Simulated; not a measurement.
# Si2NdCo2, PBE: a self-consistent calculation at fixed positions

Program: an electronic-structure code (development build), plane waves with its own PAW datasets. The cell is disordered. It was generated, and needn't be a real material.

## Input

Lengths are in Å, energies in eV and positions fractional. Keys for the starting density, mixing and convergence are left out.

```yaml
crystal:
  lattice:
    - [4.01447, -0.240488, -0.44365]
    - [0.003828, 4.480401, 0.426213]
    - [0.5439, 0.003352, 4.450279]
  atoms:
    - { symbol: Si, position: [0.966404, 0.337243, 0.649916] }
    - { symbol: Si, position: [0.826154, 0.911585, 0.029171] }
    - { symbol: Nd, position: [0.320035, 0.894527, 0.447409] }
    - { symbol: Co, position: [0.469018, 0.410053, 0.866622] }
    - { symbol: Co, position: [0.965927, 0.423882, 0.144031] }
kpoints:
  mp_grid: { grid: [5, 4, 4], shift: [0.0, 0.5, 0.0] }
magnetization:
  spin_polarized: false
scf:
  occupations: { method: fermi_dirac }
  lower_state_search: "off"
hamiltonian:
  pseudopotentials: { kind: paw }
  xc: pbe
basis:
  ecutwfc: 420
```

## Result

- Free energy: -18854.5348 eV per cell, -3770.9070 eV per atom (its zero depends on the PAW datasets)
- Energy extrapolated to zero smearing: -18854.2443 eV per cell
- Valence electrons: 56
- k-points at the start of the run: 40
- Spin: not polarised

Electrons near each atom are the smooth valence density's integral over a sphere (radii in Å: Si 1.40, Nd 1.40, Co 1.39). The spheres may overlap, only waves up to 11 Å⁻¹ are summed, and the values aren't ionic charges.

| Atom | Electrons |
|---|---|
| Si 1 | 3.88 |
| Si 2 | 3.50 |
| Nd 3 | 11.71 |
| Co 4 | 16.88 |
| Co 5 | 17.12 |

Long-wave Fourier components of the smooth valence density, as its integral over the cell times exp(-iG·r), in electrons:

| h k l | d, Å | Re | Im |
|---|---|---|---|
| 0 1 0 | 4.469 | -17.2 | -9.51 |
| 0 0 1 | 4.462 | 10.7 | -2.35 |
| 1 0 0 | 4.036 | -0.95 | -5.63 |
| 0 1 1 | 3.321 | -15.5 | -13.1 |
| 1 -1 0 | 3.106 | -6.27 | -2.88 |
| 1 0 1 | 3.021 | 3.88 | -10.8 |
| 0 1 -1 | 3.017 | -20.4 | -9.32 |
| 1 0 -1 | 2.967 | -0.25 | 23.5 |
| 1 1 0 | 2.896 | 0.46 | -5.38 |
| 1 -1 -1 | 2.614 | 1.14 | -16.6 |
| 1 1 1 | 2.517 | -13.5 | 18.7 |
| 1 -1 1 | 2.488 | 9.39 | 18.6 |
| 1 1 -1 | 2.350 | 11.2 | -6.66 |
| 0 2 0 | 2.235 | 11.5 | 22.3 |

This state isn't known to be the ground state.
